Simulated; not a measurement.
# Sn4H8, PBE: a self-consistent calculation at fixed positions

Program: an electronic-structure code (development build), plane waves with its own PAW datasets. The cell is a slab in vacuum. It was generated, and needn't be a real material.

## Input

Lengths are in Å, energies in eV and positions fractional. Keys for the starting density, mixing and convergence are left out.

```yaml
crystal:
  lattice:
    - [2.788553, 0.0, 0.0]
    - [0.068906, -5.298177, 0.0]
    - [0.0, 0.0, 16.895617]
  atoms:
    - { symbol: Sn, position: [0.242518, 0.395951, 0.531644] }
    - { symbol: Sn, position: [0.72419, 0.593989, 0.409519] }
    - { symbol: Sn, position: [0.76235, 0.102689, 0.25216] }
    - { symbol: Sn, position: [0.232737, 0.899354, 0.127275] }
    - { symbol: H, position: [0.259984, 0.833906, 0.510289] }
    - { symbol: H, position: [0.734552, 0.167843, 0.43469] }
    - { symbol: H, position: [0.741901, 0.673425, 0.230003] }
    - { symbol: H, position: [0.234996, 0.334925, 0.153112] }
    - { symbol: H, position: [0.233292, 0.344478, 0.307978] }
    - { symbol: H, position: [0.742498, 0.654137, 0.06633] }
    - { symbol: H, position: [0.769899, 0.152545, 0.030401] }
    - { symbol: H, position: [0.265235, 0.854592, 0.347013] }
kpoints:
  mp_grid: { grid: [6, 4, 1], shift: [0.0, 0.0, 0.0] }
magnetization:
  spin_polarized: false
scf:
  occupations: { method: fermi_dirac }
  lower_state_search: "off"
hamiltonian:
  pseudopotentials: { kind: paw }
  xc: pbe
basis:
  ecutwfc: 420
```

## Result

- Free energy: -24210.7645 eV per cell, -2017.5637 eV per atom (its zero depends on the PAW datasets)
- Energy extrapolated to zero smearing: -24210.7110 eV per cell
- Valence electrons: 64
- k-points at the start of the run: 14
- Spin: not polarised

Electrons near each atom are the smooth valence density's integral over a sphere (radii in Å: Sn 1.40, H 0.66). The spheres may overlap, only waves up to 11 Å⁻¹ are summed, and the values aren't ionic charges.

| Atom | Electrons |
|---|---|
| Sn 1 | 12.33 |
| Sn 2 | 12.35 |
| Sn 3 | 12.34 |
| Sn 4 | 12.28 |
| H 5 | 0.55 |
| H 6 | 0.55 |
| H 7 | 0.55 |
| H 8 | 0.52 |
| H 9 | 0.60 |
| H 10 | 0.55 |
| H 11 | 0.50 |
| H 12 | 0.57 |

Long-wave Fourier components of the smooth valence density, as its integral over the cell times exp(-iG·r), in electrons:

| h k l | d, Å | Re | Im |
|---|---|---|---|
| 0 0 1 | 16.896 | -15.8 | -32.6 |
| 0 0 2 | 8.448 | 4.95 | -5.84 |
| 0 0 3 | 5.632 | -15.9 | -2.42 |
| 0 1 0 | 5.298 | -0.17 | -0.74 |
| 0 1 1 | 5.055 | 23.9 | -5.86 |
| 0 1 -1 | 5.055 | 18.8 | 16.7 |
| 0 1 2 | 4.489 | -19.8 | -9.40 |
| 0 1 -2 | 4.489 | -17.4 | 14.4 |
| 0 0 4 | 4.224 | 1.50 | -0.55 |
| 0 1 3 | 3.859 | 17.6 | 6.26 |
| 0 1 -3 | 3.859 | -17.2 | -4.73 |
| 0 0 5 | 3.379 | -3.33 | 2.07 |
| 0 1 4 | 3.303 | -7.27 | -16.9 |
| 0 1 -4 | 3.303 | 7.25 | -16.1 |

This state isn't known to be the ground state.
